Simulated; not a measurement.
# Ca7N2Tl3, LDA: a self-consistent calculation at fixed positions

Program: an electronic-structure code (development build), plane waves with its own PAW datasets. The cell is strained, with displaced atoms. It was generated, and needn't be a real material.

## Input

Lengths are in Å, energies in eV and positions fractional. Keys for the starting density, mixing and convergence are left out.

```yaml
crystal:
  lattice:
    - [4.954254, -0.02131, -0.035969]
    - [2.530967, -12.441352, -0.049344]
    - [0.035823, -0.012361, -4.871707]
  atoms:
    - { symbol: Ca, position: [0.003163, 0.992747, 0.955267] }
    - { symbol: "N", position: [0.120028, 0.800645, 0.024972] }
    - { symbol: "N", position: [0.920956, 0.208755, 0.968699] }
    - { symbol: Ca, position: [0.432092, 0.188919, 0.019644] }
    - { symbol: Ca, position: [0.599502, 0.804436, 0.97025] }
    - { symbol: Ca, position: [0.17992, 0.618399, 0.030699] }
    - { symbol: Ca, position: [0.809543, 0.394976, 0.9884] }
    - { symbol: Tl, position: [0.301477, 0.40299, 0.464252] }
    - { symbol: Tl, position: [0.736191, 0.580455, 0.448905] }
    - { symbol: Tl, position: [0.528137, 0.987928, 0.481221] }
    - { symbol: Ca, position: [0.18153, 0.809294, 0.483684] }
    - { symbol: Ca, position: [0.896224, 0.194127, 0.531068] }
kpoints:
  mp_grid: { grid: [4, 2, 4], shift: [0.5, 0.5, 0.0] }
magnetization:
  spin_polarized: false
scf:
  occupations: { method: fermi_dirac }
  lower_state_search: "off"
hamiltonian:
  pseudopotentials: { kind: paw }
  xc: lda
basis:
  ecutwfc: 420
```

## Result

- Free energy: -46604.0140 eV per cell, -3883.6678 eV per atom (its zero depends on the PAW datasets)
- Energy extrapolated to zero smearing: -46603.8930 eV per cell
- Valence electrons: 119
- k-points at the start of the run: 16
- Spin: not polarised

Electrons near each atom are the smooth valence density's integral over a sphere (radii in Å: Ca 1.40, N 1.02, Tl 1.40). The spheres may overlap, only waves up to 11 Å⁻¹ are summed, and the values aren't ionic charges.

| Atom | Electrons |
|---|---|
| Ca 1 | 8.52 |
| N 2 | 4.74 |
| N 3 | 4.71 |
| Ca 4 | 8.50 |
| Ca 5 | 8.54 |
| Ca 6 | 8.55 |
| Ca 7 | 8.52 |
| Tl 8 | 11.32 |
| Tl 9 | 11.34 |
| Tl 10 | 11.41 |
| Ca 11 | 8.61 |
| Ca 12 | 8.64 |

Long-wave Fourier components of the smooth valence density, as its integral over the cell times exp(-iG·r), in electrons:

| h k l | d, Å | Re | Im |
|---|---|---|---|
| 0 1 0 | 12.430 | 2.65 | 0.87 |
| 0 2 0 | 6.215 | -1.25 | 3.44 |
| 0 0 1 | 4.871 | 2.05 | -4.05 |
| 1 1 0 | 4.866 | 4.47 | -2.28 |
| 1 0 0 | 4.850 | 3.09 | 0.39 |
| 0 1 1 | 4.543 | 7.60 | 7.21 |
| 0 1 -1 | 4.528 | 1.61 | -5.42 |
| 1 2 0 | 4.268 | 2.59 | 1.27 |
| 1 -1 0 | 4.236 | -9.63 | 0.45 |
| 0 3 0 | 4.143 | -6.65 | 2.68 |
| 0 2 1 | 3.843 | -15.6 | -4.39 |
| 0 2 -1 | 3.825 | -12.5 | 0.27 |
| 1 3 0 | 3.524 | -11.8 | 2.99 |
| 1 -2 0 | 3.494 | -12.3 | 8.34 |

This state isn't known to be the ground state.
